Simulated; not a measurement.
# N2O6Na2, PBE: a self-consistent calculation at fixed positions

Program: an electronic-structure code (development build), plane waves with its own PAW datasets. The cell matches entry 8103615 of the Crystallography Open Database, at 0.973 times its volume per atom.

## Input

Lengths are in Å, energies in eV and positions fractional. Keys for the starting density, mixing and convergence are left out.

```yaml
crystal:
  lattice:
    - [2.509766, 4.34704, 0.0]
    - [-2.509766, 4.34704, 0.0]
    - [-2.509766, 1.44901, 5.475525]
  atoms:
    - { symbol: "N", position: [0.25, 0.5, 0.75] }
    - { symbol: "N", position: [0.75, 0.5, 0.25] }
    - { symbol: O, position: [0.49801, 0.25199, 0.75] }
    - { symbol: O, position: [0.25, 0.74801, 0.75] }
    - { symbol: O, position: [0.00199, 0.5, 0.75] }
    - { symbol: O, position: [0.50199, 0.74801, 0.25] }
    - { symbol: O, position: [0.75, 0.25199, 0.25] }
    - { symbol: O, position: [0.99801, 0.5, 0.25] }
    - { symbol: Na, position: [0.0, 0.0, 0.0] }
    - { symbol: Na, position: [0.5, 0.0, 0.5] }
kpoints:
  mp_grid: { grid: [4, 5, 4], shift: [0.0, 0.0, 0.5] }
magnetization:
  spin_polarized: false
scf:
  occupations: { method: fermi_dirac, width: 0.0404 }
  lower_state_search: "off"
hamiltonian:
  pseudopotentials: { kind: paw }
  xc: pbe
basis:
  ecutwfc: 420
```

## Result

- Free energy: -7140.0023 eV per cell, -714.0002 eV per atom (its zero depends on the PAW datasets)
- Energy extrapolated to zero smearing: -7140.0023 eV per cell
- Valence electrons: 64
- k-points at the start of the run: 40
- Spin: not polarised

Electrons near each atom are the smooth valence density's integral over a sphere (radii in Å: N 1.02, O 0.95, Na 1.40). The spheres may overlap, only waves up to 11 Å⁻¹ are summed, and the values aren't ionic charges.

| Atom | Electrons |
|---|---|
| N 1 | 6.83 |
| N 2 | 6.83 |
| O 3 | 6.02 |
| O 4 | 6.02 |
| O 5 | 6.02 |
| O 6 | 6.02 |
| O 7 | 6.02 |
| O 8 | 6.02 |
| Na 9 | 8.40 |
| Na 10 | 8.40 |

Long-wave Fourier components of the smooth valence density, as its integral over the cell times exp(-iG·r), in electrons:

| h k l | d, Å | Re | Im |
|---|---|---|---|
| 0 1 0 | 3.842 | -2.57 | 0.00 |
| 1 0 -1 | 3.842 | -2.57 | 0.00 |
| 1 1 1 | 3.842 | -2.57 | 0.00 |
| 0 1 2 | 2.985 | 28.1 | 0.00 |
| 1 0 1 | 2.985 | 28.1 | 0.00 |
| 1 1 -1 | 2.985 | 28.1 | 0.00 |
| 0 0 2 | 2.738 | -17.7 | 0.00 |
| 1 2 1 | 2.510 | 9.48 | 0.00 |
| 2 1 0 | 2.510 | 9.48 | 0.00 |
| 1 -1 -1 | 2.510 | 9.48 | 0.00 |
| 1 2 0 | 2.281 | 13.9 | 0.00 |
| 1 2 2 | 2.281 | -13.9 | 0.00 |
| 1 -1 0 | 2.281 | -13.9 | 0.00 |
| 1 -1 -2 | 2.281 | 13.9 | 0.00 |

This state isn't known to be the ground state.
